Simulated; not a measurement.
# O18P6K2Ni2, r2SCAN: a self-consistent calculation at fixed positions

Program: an electronic-structure code (development build), plane waves with its own PAW datasets. The cell is a slab in vacuum. It was generated, and needn't be a real material.

## Input

Lengths are in Å, energies in eV and positions fractional. Keys for the starting density, mixing and convergence are left out.

```yaml
crystal:
  lattice:
    - [9.804781, 0.0, 0.0]
    - [0.012814, -6.109163, 0.0]
    - [0.0, 0.0, 22.67953039]
  atoms:
    - { symbol: O, position: [0.506096, 0.859352, 0.4020935] }
    - { symbol: O, position: [0.002085, 0.583498, 0.53447204] }
    - { symbol: O, position: [0.774744, 0.830801, 0.40349827] }
    - { symbol: O, position: [0.289154, 0.514341, 0.54088513] }
    - { symbol: O, position: [0.609454, 0.487614, 0.44088456] }
    - { symbol: O, position: [0.112946, 0.180072, 0.58291804] }
    - { symbol: P, position: [0.36756, 0.826255, 0.39348084] }
    - { symbol: P, position: [0.863625, 0.536613, 0.53643285] }
    - { symbol: P, position: [0.846362, 0.010198, 0.3747873] }
    - { symbol: P, position: [0.349726, 0.711653, 0.51489645] }
    - { symbol: P, position: [0.713209, 0.298059, 0.45217747] }
    - { symbol: P, position: [0.210682, 0.004078, 0.59062485] }
    - { symbol: O, position: [0.83257, 0.375457, 0.48311497] }
    - { symbol: O, position: [0.341715, 0.085587, 0.62046614] }
    - { symbol: O, position: [0.318139, 0.687779, 0.44877381] }
    - { symbol: O, position: [0.814939, 0.395107, 0.58615591] }
    - { symbol: O, position: [0.762786, 0.21856, 0.3911504] }
    - { symbol: O, position: [0.263023, 0.926284, 0.53273809] }
    - { symbol: K, position: [0.132862, 0.291846, 0.46217507] }
    - { symbol: K, position: [0.633446, 0.997784, 0.59846175] }
    - { symbol: O, position: [0.272128, 0.025768, 0.39167471] }
    - { symbol: O, position: [0.767607, 0.735514, 0.52478856] }
    - { symbol: O, position: [0.983995, 0.053395, 0.3815621] }
    - { symbol: O, position: [0.485403, 0.764894, 0.52056393] }
    - { symbol: O, position: [0.655132, 0.107254, 0.48187836] }
    - { symbol: O, position: [0.151723, 0.822969, 0.6252127] }
    - { symbol: Ni, position: [0.63218, 0.77972, 0.46247569] }
    - { symbol: Ni, position: [0.139105, 0.497083, 0.59730684] }
kpoints:
  mp_grid: { grid: [2, 3, 1], shift: [0.0, 0.5, 0.0] }
magnetization:
  spin_polarized: false
scf:
  occupations: { method: gaussian, width: 0.0589 }
  lower_state_search: "off"
hamiltonian:
  pseudopotentials: { kind: paw }
  xc: r2scan
efield:
  axis: 3
  dipole_correction: true
  amplitude: 0.183
basis:
  ecutwfc: 500
```

## Result

- Free energy: -29564.5444 eV per cell, -1055.8766 eV per atom (its zero depends on the PAW datasets)
- Energy extrapolated to zero smearing: -29564.5229 eV per cell
- Valence electrons: 192
- k-points at the start of the run: 4
- Spin: not polarised

Electrons near each atom are the smooth valence density's integral over a sphere (radii in Å: O 0.95, P 1.39, K 1.40, Ni 1.38). The spheres may overlap, only waves up to 11 Å⁻¹ are summed, and the values aren't ionic charges.

| Atom | Electrons |
|---|---|
| O 1 | 6.06 |
| O 2 | 6.08 |
| O 3 | 5.95 |
| O 4 | 5.99 |
| O 5 | 5.89 |
| O 6 | 5.99 |
| P 7 | 8.86 |
| P 8 | 10.51 |
| P 9 | 9.47 |
| P 10 | 10.73 |
| P 11 | 10.53 |
| P 12 | 10.92 |
| O 13 | 6.25 |
| O 14 | 5.82 |
| O 15 | 6.14 |
| O 16 | 5.89 |
| O 17 | 6.15 |
| O 18 | 6.17 |
| K 19 | 7.83 |
| K 20 | 7.80 |
| O 21 | 5.79 |
| O 22 | 5.88 |
| O 23 | 5.99 |
| O 24 | 6.13 |
| O 25 | 5.99 |
| O 26 | 5.92 |
| Ni 27 | 18.26 |
| Ni 28 | 17.39 |

Long-wave Fourier components of the smooth valence density, as the integral over the cell of the density times exp(-iG·r), in electrons:

| h k l | d, Å | Re | Im |
|---|---|---|---|
| 0 0 1 | 22.680 | -168 | 1.68 |
| 0 0 2 | 11.340 | 108 | -2.64 |
| 1 0 0 | 9.805 | -1.70 | 0.08 |
| 1 0 1 | 9.000 | 25.4 | 8.53 |
| 1 0 -1 | 9.000 | -17.5 | -14.0 |
| 0 0 3 | 7.560 | -37.2 | 2.01 |
| 1 0 2 | 7.417 | -43.6 | -11.3 |
| 1 0 -2 | 7.417 | 24.6 | 29.8 |
| 0 1 0 | 6.109 | 6.62 | 21.3 |
| 1 0 3 | 5.987 | 48.8 | 9.99 |
| 1 0 -3 | 5.987 | -19.4 | -41.5 |
| 0 1 1 | 5.899 | 2.09 | -34.6 |
| 0 1 -1 | 5.899 | -4.28 | -7.00 |
| 0 0 4 | 5.670 | -16.5 | 0.86 |

This state isn't known to be the ground state. Spin polarisation was switched off, and a magnetic state may lie much lower.
